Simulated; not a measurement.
# In, PBE: a self-consistent calculation at fixed positions

Program: an electronic-structure code (development build), plane waves with its own PAW datasets. The system is an isolated atom, molecule or cluster in a periodic box.

## Input

Lengths are in Å, energies in eV and positions fractional. Keys for the starting density, mixing and convergence are left out.

```yaml
crystal:
  lattice:
    - [10.145455, 0.0, 0.0]
    - [0.0, 8.571518, 0.0]
    - [0.0, 0.0, 8.759108]
  atoms:
    - { symbol: In, position: [0.073505, 0.506892, 0.522013] }
kpoints:
  mp_grid: { grid: [1, 1, 1], shift: [0.0, 0.0, 0.0] }
magnetization:
  spin_polarized: false
scf:
  occupations: { method: fermi_dirac, width: 0.0358 }
  lower_state_search: "off"
hamiltonian:
  pseudopotentials: { kind: paw }
  xc: pbe
basis:
  ecutwfc: 420
```

## Result

- Free energy: -5595.3698 eV per cell, -5595.3698 eV per atom (its zero depends on the PAW datasets)
- Energy extrapolated to zero smearing: -5595.3222 eV per cell
- Valence electrons: 13
- k-points at the start of the run: 1
- Spin: not polarised

Electrons near each atom are the smooth valence density's integral over a sphere (radii in Å: In 1.40). The spheres may overlap, only waves up to 11 Å⁻¹ are summed, and the values aren't ionic charges.

| Atom | Electrons |
|---|---|
| In 1 | 11.24 |

Long-wave Fourier components of the smooth valence density, as its integral over the cell times exp(-iG·r), in electrons:

| h k l | d, Å | Re | Im |
|---|---|---|---|
| 1 0 0 | 10.146 | 10.9 | -5.42 |
| 0 0 1 | 8.759 | -11.8 | 1.65 |
| 0 1 0 | 8.572 | -11.9 | 0.52 |
| 1 0 1 | 6.630 | -9.31 | 6.37 |
| 1 0 -1 | 6.630 | -10.7 | 3.58 |
| 1 1 0 | 6.548 | -9.84 | 5.44 |
| 1 -1 0 | 6.548 | -10.3 | 4.57 |
| 0 1 1 | 6.126 | 10.9 | -2.00 |
| 0 1 -1 | 6.126 | 11.0 | 1.05 |
| 1 1 1 | 5.244 | 8.40 | -6.30 |
| 1 1 -1 | 5.244 | 9.80 | -3.76 |
| 1 -1 1 | 5.244 | 8.91 | -5.55 |
| 1 -1 -1 | 5.244 | 10.1 | -2.90 |
| 2 0 0 | 5.073 | 6.19 | -8.19 |

This state isn't known to be the ground state.
